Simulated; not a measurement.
# Nd2Ga2, PBE: a self-consistent calculation at fixed positions

Program: an electronic-structure code (development build), plane waves with its own PAW datasets. The cell is strained, with displaced atoms. It was generated, and needn't be a real material.

## Input

Lengths are in Å, energies in eV and positions fractional. Keys for the starting density, mixing and convergence are left out.

```yaml
crystal:
  lattice:
    - [4.469548, -0.019246, -0.004634]
    - [2.259141, -5.594728, -0.052412]
    - [0.00437, -0.03731, -4.133589]
  atoms:
    - { symbol: Nd, position: [0.106858, 0.728189, 0.781069] }
    - { symbol: Nd, position: [0.844799, 0.288006, 0.249383] }
    - { symbol: Ga, position: [0.430322, 0.138733, 0.750224] }
    - { symbol: Ga, position: [0.559372, 0.844091, 0.304016] }
kpoints:
  mp_grid: { grid: [4, 3, 4], shift: [0.5, 0.0, 0.5] }
magnetization:
  spin_polarized: false
scf:
  occupations: { method: fermi_dirac }
  lower_state_search: "off"
hamiltonian:
  pseudopotentials: { kind: paw }
  xc: pbe
basis:
  ecutwfc: 420
```

## Result

- Free energy: -22226.8819 eV per cell, -5556.7205 eV per atom (its zero depends on the PAW datasets)
- Energy extrapolated to zero smearing: -22226.2705 eV per cell
- Valence electrons: 54
- k-points at the start of the run: 24
- Spin: not polarised

Electrons near each atom are the smooth valence density's integral over a sphere (radii in Å: Nd 1.40, Ga 1.40). The spheres may overlap, only waves up to 11 Å⁻¹ are summed, and the values aren't ionic charges.

| Atom | Electrons |
|---|---|
| Nd 1 | 11.53 |
| Nd 2 | 11.52 |
| Ga 3 | 12.11 |
| Ga 4 | 12.13 |

Long-wave Fourier components of the smooth valence density, as the integral over the cell of the density times exp(-iG·r), in electrons:

| h k l | d, Å | Re | Im |
|---|---|---|---|
| 0 1 0 | 5.584 | 9.86 | 0.97 |
| 1 1 0 | 4.162 | -7.60 | -0.49 |
| 1 0 0 | 4.137 | -7.27 | 1.25 |
| 0 0 1 | 4.133 | -1.77 | 0.45 |
| 0 1 1 | 3.351 | -1.34 | 0.61 |
| 0 1 -1 | 3.294 | -2.72 | -3.20 |
| 1 1 1 | 2.945 | -15.6 | 0.48 |
| 1 0 -1 | 2.931 | -12.2 | -2.90 |
| 1 1 -1 | 2.920 | 21.6 | 5.01 |
| 1 0 1 | 2.917 | 19.6 | -0.79 |
| 1 2 0 | 2.873 | -13.2 | -0.86 |
| 1 -1 0 | 2.848 | -14.2 | -1.97 |
| 0 2 0 | 2.792 | -16.0 | 0.59 |
| 1 2 1 | 2.376 | -19.7 | 0.68 |

This state isn't known to be the ground state. Spin polarisation was switched off, and a magnetic state may lie much lower.
